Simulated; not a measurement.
# MnNaCs2F6, r2SCAN +U: a self-consistent calculation at fixed positions

Program: an electronic-structure code (development build), plane waves with its own PAW datasets. The cell is a known structure type with other elements put in, then strained and with its atoms displaced. It was generated, and needn't be a real material.

## Input

Lengths are in Å, energies in eV and positions fractional. Keys for the starting density, mixing and convergence are left out.

```yaml
crystal:
  lattice:
    - [-0.029929, 4.430156, 4.370065]
    - [4.382272, -0.003158, 4.343293]
    - [4.413074, 4.434186, -0.033959]
  atoms:
    - { symbol: Mn, position: [0.002433, 0.03696, 0.986501] }
    - { symbol: Na, position: [0.468288, 0.487914, 0.485816] }
    - { symbol: Cs, position: [0.292951, 0.261098, 0.196093] }
    - { symbol: Cs, position: [0.73538, 0.728888, 0.753884] }
    - { symbol: F, position: [0.225815, 0.202958, 0.804517] }
    - { symbol: F, position: [0.78811, 0.78493, 0.233304] }
    - { symbol: F, position: [0.865747, 0.220297, 0.187927] }
    - { symbol: F, position: [0.204662, 0.817222, 0.776718] }
    - { symbol: F, position: [0.22322, 0.794541, 0.223531] }
    - { symbol: F, position: [0.799143, 0.206442, 0.766786] }
kpoints:
  mp_grid: { grid: [4, 4, 4], shift: [0.0, 0.5, 0.0] }
magnetization:
  spin_polarized: true
scf:
  occupations: { method: fermi_dirac }
hamiltonian:
  pseudopotentials: { kind: paw }
  xc: r2scan
  hubbard:
    projectors: all-electron-ortho-atomic
    sites: [{ species: Mn, l: d, u_eff: 5.28 }]
basis:
  ecutwfc: 500
```

## Result

- Free energy: -21632.2721 eV per cell, -2163.2272 eV per atom (its zero depends on the PAW datasets)
- Energy extrapolated to zero smearing: -21632.2721 eV per cell
- Valence electrons: 84
- k-points at the start of the run: 32
- Spin: collinear
- Total spin moment of the cell: about 4.0 μB

Electrons near each atom are the smooth valence density's integral over a sphere (radii in Å: Mn 1.40, Na 1.40, Cs 1.40, F 0.96). The spheres may overlap, only waves up to 11 Å⁻¹ are summed, and the values aren't ionic charges. The spin moments are the program's own, from other spheres that don't overlap.

| Atom | Electrons | Spin moment, μB |
|---|---|---|
| Mn 1 | 15.99 | 3.14 |
| Na 2 | 8.21 | 0.00 |
| Cs 3 | 6.71 | 0.00 |
| Cs 4 | 6.70 | 0.00 |
| F 5 | 6.85 | 0.03 |
| F 6 | 6.73 | 0.00 |
| F 7 | 6.83 | 0.01 |
| F 8 | 6.75 | -0.01 |
| F 9 | 6.76 | 0.04 |
| F 10 | 6.78 | 0.06 |

Eigenvalues of the Hubbard occupation matrices (spin up; spin down):

- Mn 1 3d: 0.32 0.99 0.99 0.99 1.00; 0.06 0.06 0.07 0.14 0.20

Long-wave Fourier components of the smooth valence density, as its integral over the cell times exp(-iG·r), in electrons:

| h k l | d, Å | Re | Im |
|---|---|---|---|
| 0 0 1 | 5.115 | 15.2 | 0.76 |
| 1 0 0 | 5.109 | 14.7 | -3.27 |
| 0 1 0 | 5.067 | 14.2 | -3.69 |
| 1 1 1 | 5.062 | 11.6 | -5.21 |
| 1 0 1 | 4.434 | 21.7 | -0.68 |
| 0 1 1 | 4.412 | 23.9 | -3.07 |
| 1 1 0 | 4.373 | 22.0 | -5.34 |
| 1 1 2 | 3.128 | 12.0 | 2.44 |
| 1 0 -1 | 3.128 | 16.3 | -1.08 |
| 1 -1 0 | 3.127 | 16.8 | 2.82 |
| 0 1 -1 | 3.116 | 13.3 | -7.87 |
| 2 1 1 | 3.111 | 10.4 | 0.31 |
| 1 2 1 | 3.085 | 13.1 | 3.60 |
| 1 0 2 | 2.674 | 0.57 | -1.72 |

This state isn't known to be the ground state.
